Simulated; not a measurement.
# Fe4As4S4, r2SCAN: a self-consistent calculation at fixed positions

Program: an electronic-structure code (development build), plane waves with its own PAW datasets. The cell matches entry 2104741 of the Crystallography Open Database, at 0.967 times its volume per atom.

## Input

Lengths are in Å, energies in eV and positions fractional. Keys for the starting density, mixing and convergence are left out.

```yaml
crystal:
  lattice:
    - [5.67907177, 0.0, 0.0]
    - [0.0, 5.60631576, 0.0]
    - [-2.16128243, 0.0, 5.29845246]
  atoms:
    - { symbol: Fe, position: [0.272, 0.0, 0.289] }
    - { symbol: Fe, position: [0.728, 0.0, 0.711] }
    - { symbol: Fe, position: [0.275, 0.502, 0.787] }
    - { symbol: Fe, position: [0.725, 0.498, 0.213] }
    - { symbol: As, position: [0.154, 0.371, 0.363] }
    - { symbol: As, position: [0.846, 0.629, 0.637] }
    - { symbol: As, position: [0.155, 0.129, 0.863] }
    - { symbol: As, position: [0.845, 0.871, 0.137] }
    - { symbol: S, position: [0.346, 0.63, 0.175] }
    - { symbol: S, position: [0.654, 0.37, 0.825] }
    - { symbol: S, position: [0.343, 0.869, 0.675] }
    - { symbol: S, position: [0.657, 0.131, 0.325] }
kpoints:
  mp_grid: { grid: [4, 3, 4], shift: [0.0, 0.5, 0.5] }
magnetization:
  spin_polarized: false
scf:
  occupations: { method: fermi_dirac, width: 0.042 }
  lower_state_search: "off"
hamiltonian:
  pseudopotentials: { kind: paw }
  xc: r2scan
basis:
  ecutwfc: 500
```

## Result

- Free energy: -41029.0737 eV per cell, -3419.0895 eV per atom (its zero depends on the PAW datasets)
- Energy extrapolated to zero smearing: -41029.0735 eV per cell
- Valence electrons: 148
- k-points at the start of the run: 24
- Spin: not polarised

Electrons near each atom are the smooth valence density's integral over a sphere (radii in Å: Fe 1.40, As 1.40, S 1.32). The spheres may overlap, only waves up to 11 Å⁻¹ are summed, and the values aren't ionic charges.

| Atom | Electrons |
|---|---|
| Fe 1 | 16.54 |
| Fe 2 | 16.54 |
| Fe 3 | 16.58 |
| Fe 4 | 16.58 |
| As 5 | 14.39 |
| As 6 | 14.39 |
| As 7 | 14.39 |
| As 8 | 14.39 |
| S 9 | 5.65 |
| S 10 | 5.65 |
| S 11 | 5.66 |
| S 12 | 5.66 |

Long-wave Fourier components of the smooth valence density, as its integral over the cell times exp(-iG·r), in electrons:

| h k l | d, Å | Re | Im |
|---|---|---|---|
| 0 1 0 | 5.606 | -0.04 | 0.00 |
| 0 0 1 | 5.298 | -0.35 | 0.00 |
| 1 0 0 | 5.258 | 10.7 | 0.00 |
| 1 0 -1 | 4.731 | -0.37 | 0.00 |
| 0 1 1 | 3.851 | 3.73 | 0.00 |
| 0 1 -1 | 3.851 | 4.42 | 0.00 |
| 1 1 0 | 3.835 | -18.1 | 0.00 |
| 1 -1 0 | 3.835 | 19.1 | 0.00 |
| 1 1 -1 | 3.616 | 38.1 | 0.00 |
| 1 -1 -1 | 3.616 | 38.0 | 0.00 |
| 1 0 1 | 3.180 | -0.06 | 0.00 |
| 1 0 -2 | 2.835 | -39.9 | 0.00 |
| 2 0 -1 | 2.817 | 1.06 | 0.00 |
| 0 2 0 | 2.803 | 41.5 | 0.00 |

This state isn't known to be the ground state.
